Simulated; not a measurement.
# Fe2Li2Mg2, r2SCAN: a self-consistent calculation at fixed positions

Program: an electronic-structure code (development build), plane waves with its own PAW datasets. The cell is a known structure type with other elements put in, at an estimated volume. It was generated, and needn't be a real material.

## Input

Lengths are in Å, energies in eV and positions fractional. Keys for the starting density, mixing and convergence are left out.

```yaml
crystal:
  lattice:
    - [3.679126, 0.0, 0.0]
    - [0.0, 3.679126, 0.0]
    - [0.0, 0.0, 6.186116]
  atoms:
    - { symbol: Fe, position: [0.0, 0.0, 0.0] }
    - { symbol: Fe, position: [0.5, 0.5, 0.0] }
    - { symbol: Li, position: [0.5, 0.0, 0.76] }
    - { symbol: Li, position: [0.0, 0.5, 0.24] }
    - { symbol: Mg, position: [0.5, 0.0, 0.24] }
    - { symbol: Mg, position: [0.0, 0.5, 0.76] }
kpoints:
  mp_grid: { grid: [5, 5, 3], shift: [0.5, 0.5, 0.5] }
magnetization:
  spin_polarized: false
scf:
  occupations: { method: fermi_dirac }
  lower_state_search: "off"
hamiltonian:
  pseudopotentials: { kind: paw }
  xc: r2scan
basis:
  ecutwfc: 500
```

## Result

- Free energy: -13229.1018 eV per cell, -2204.8503 eV per atom (its zero depends on the PAW datasets)
- Energy extrapolated to zero smearing: -13228.9891 eV per cell
- Valence electrons: 58
- k-points at the start of the run: 12
- Spin: not polarised

Electrons near each atom are the smooth valence density's integral over a sphere (radii in Å: Fe 1.40, Li 1.40, Mg 1.40). The spheres may overlap, only waves up to 11 Å⁻¹ are summed, and the values aren't ionic charges.

| Atom | Electrons |
|---|---|
| Fe 1 | 16.07 |
| Fe 2 | 16.07 |
| Li 3 | 3.40 |
| Li 4 | 3.40 |
| Mg 5 | 9.50 |
| Mg 6 | 9.50 |

Long-wave Fourier components of the smooth valence density, as its integral over the cell times exp(-iG·r), in electrons:

| h k l | d, Å | Re | Im |
|---|---|---|---|
| 0 0 1 | 6.186 | 31.0 | 0.00 |
| 0 1 1 | 3.162 | 0.00 | -10.6 |
| 0 1 -1 | 3.162 | 0.00 | 10.6 |
| 1 0 1 | 3.162 | 0.00 | 10.6 |
| 1 0 -1 | 3.162 | 0.00 | -10.6 |
| 0 0 2 | 3.093 | 5.13 | 0.00 |
| 1 1 0 | 2.602 | 4.37 | 0.00 |
| 1 -1 0 | 2.602 | 4.37 | 0.00 |
| 1 1 1 | 2.398 | 18.5 | 0.00 |
| 1 1 -1 | 2.398 | 18.5 | 0.00 |
| 1 -1 1 | 2.398 | 18.5 | 0.00 |
| 1 -1 -1 | 2.398 | 18.5 | 0.00 |
| 0 1 2 | 2.368 | 0.00 | -1.21 |
| 0 1 -2 | 2.368 | 0.00 | 1.21 |

This state isn't known to be the ground state.
